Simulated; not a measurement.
# Pt2Si2Eu, r2SCAN: a self-consistent calculation at fixed positions

Program: an electronic-structure code (development build), plane waves with its own PAW datasets. The cell is a known structure type with other elements put in, at an estimated volume. It was generated, and needn't be a real material.

## Input

Lengths are in Å, energies in eV and positions fractional. Keys for the starting density, mixing and convergence are left out.

```yaml
crystal:
  lattice:
    - [0.0, 4.307263, 0.0]
    - [4.307263, 0.0, 0.0]
    - [2.153631, 2.153631, -5.177106]
  atoms:
    - { symbol: Pt, position: [0.75, 0.25, 0.5] }
    - { symbol: Pt, position: [0.25, 0.75, 0.5] }
    - { symbol: Si, position: [0.375, 0.375, 0.25] }
    - { symbol: Si, position: [0.625, 0.625, 0.75] }
    - { symbol: Eu, position: [0.0, 0.0, 0.0] }
kpoints:
  mp_grid: { grid: [5, 5, 4], shift: [0.0, 0.0, 0.0] }
magnetization:
  spin_polarized: false
scf:
  occupations: { method: fermi_dirac }
  lower_state_search: standard
hamiltonian:
  pseudopotentials: { kind: paw }
  xc: r2scan
basis:
  ecutwfc: 500
```

## Result

- Free energy: -35129.4795 eV per cell, -7025.8959 eV per atom (its zero depends on the PAW datasets)
- Energy extrapolated to zero smearing: -35129.3911 eV per cell
- Valence electrons: 61
- k-points at the start of the run: 33
- Spin: not polarised

Electrons near each atom are the smooth valence density's integral over a sphere (radii in Å: Pt 1.40, Si 1.40, Eu 1.40). The spheres may overlap, only waves up to 11 Å⁻¹ are summed, and the values aren't ionic charges.

| Atom | Electrons |
|---|---|
| Pt 1 | 17.11 |
| Pt 2 | 17.11 |
| Si 3 | 3.52 |
| Si 4 | 3.52 |
| Eu 5 | 14.63 |

Long-wave Fourier components of the smooth valence density, as its integral over the cell times exp(-iG·r), in electrons:

| h k l | d, Å | Re | Im |
|---|---|---|---|
| 0 0 1 | 5.177 | -16.6 | 0.00 |
| 0 1 0 | 3.977 | 9.09 | 0.00 |
| 0 1 1 | 3.977 | 9.09 | 0.00 |
| 1 0 0 | 3.977 | 9.09 | 0.00 |
| 1 0 1 | 3.977 | 9.09 | 0.00 |
| 1 1 1 | 3.046 | -10.3 | 0.00 |
| 1 -1 0 | 3.046 | -10.3 | 0.00 |
| 0 1 2 | 2.693 | 9.61 | 0.00 |
| 0 1 -1 | 2.693 | 9.62 | 0.00 |
| 1 0 2 | 2.693 | 9.61 | 0.00 |
| 1 0 -1 | 2.693 | 9.62 | 0.00 |
| 1 1 0 | 2.625 | 27.3 | 0.00 |
| 1 1 2 | 2.625 | 27.3 | 0.00 |
| 1 -1 1 | 2.625 | 27.3 | 0.00 |

This state isn't known to be the ground state.
